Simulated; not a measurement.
# Ta2As2, r2SCAN: a self-consistent calculation at fixed positions

Program: an electronic-structure code (development build), plane waves with its own PAW datasets. The cell is a known structure type with other elements put in, at an estimated volume. It was generated, and needn't be a real material.

## Input

Lengths are in Å, energies in eV and positions fractional. Keys for the starting density, mixing and convergence are left out.

```yaml
crystal:
  lattice:
    - [0.0, 3.496142, 0.0]
    - [3.496142, 0.0, 0.0]
    - [1.748071, 1.748071, -5.979138]
  atoms:
    - { symbol: Ta, position: [0.0, 0.0, 0.0] }
    - { symbol: Ta, position: [0.75, 0.25, 0.5] }
    - { symbol: As, position: [0.5, 0.5, 0.0] }
    - { symbol: As, position: [0.25, 0.75, 0.5] }
kpoints:
  mp_grid: { grid: [5, 5, 3], shift: [0.5, 0.5, 0.0] }
magnetization:
  spin_polarized: false
scf:
  occupations: { method: gaussian, width: 0.1032 }
  lower_state_search: "off"
hamiltonian:
  pseudopotentials: { kind: paw }
  xc: r2scan
basis:
  ecutwfc: 500
```

## Result

- Free energy: -29616.8191 eV per cell, -7404.2048 eV per atom (its zero depends on the PAW datasets)
- Energy extrapolated to zero smearing: -29616.8080 eV per cell
- Valence electrons: 56
- k-points at the start of the run: 24
- Spin: not polarised

Electrons near each atom are the smooth valence density's integral over a sphere (radii in Å: Ta 1.40, As 1.40). The spheres may overlap, only waves up to 11 Å⁻¹ are summed, and the values aren't ionic charges.

| Atom | Electrons |
|---|---|
| Ta 1 | 11.31 |
| Ta 2 | 11.31 |
| As 3 | 14.59 |
| As 4 | 14.59 |

Long-wave Fourier components of the smooth valence density, as its integral over the cell times exp(-iG·r), in electrons:

| h k l | d, Å | Re | Im |
|---|---|---|---|
| 0 1 0 | 3.356 | -3.36 | 3.36 |
| 0 1 1 | 3.356 | -3.36 | -3.36 |
| 1 0 0 | 3.356 | -3.36 | -3.36 |
| 1 0 1 | 3.356 | -3.36 | 3.36 |
| 0 0 2 | 2.990 | 33.1 | 0.00 |
| 0 1 2 | 2.628 | -3.69 | 3.69 |
| 0 1 -1 | 2.628 | -3.70 | -3.70 |
| 1 0 2 | 2.628 | -3.69 | -3.69 |
| 1 0 -1 | 2.628 | -3.70 | 3.70 |
| 1 1 0 | 2.285 | 25.1 | 0.00 |
| 1 1 2 | 2.285 | 25.1 | 0.00 |
| 1 -1 1 | 2.285 | 25.0 | 0.00 |
| 1 -1 -1 | 2.285 | 25.0 | 0.00 |
| 0 1 3 | 1.974 | -3.74 | -3.74 |

This state isn't known to be the ground state.
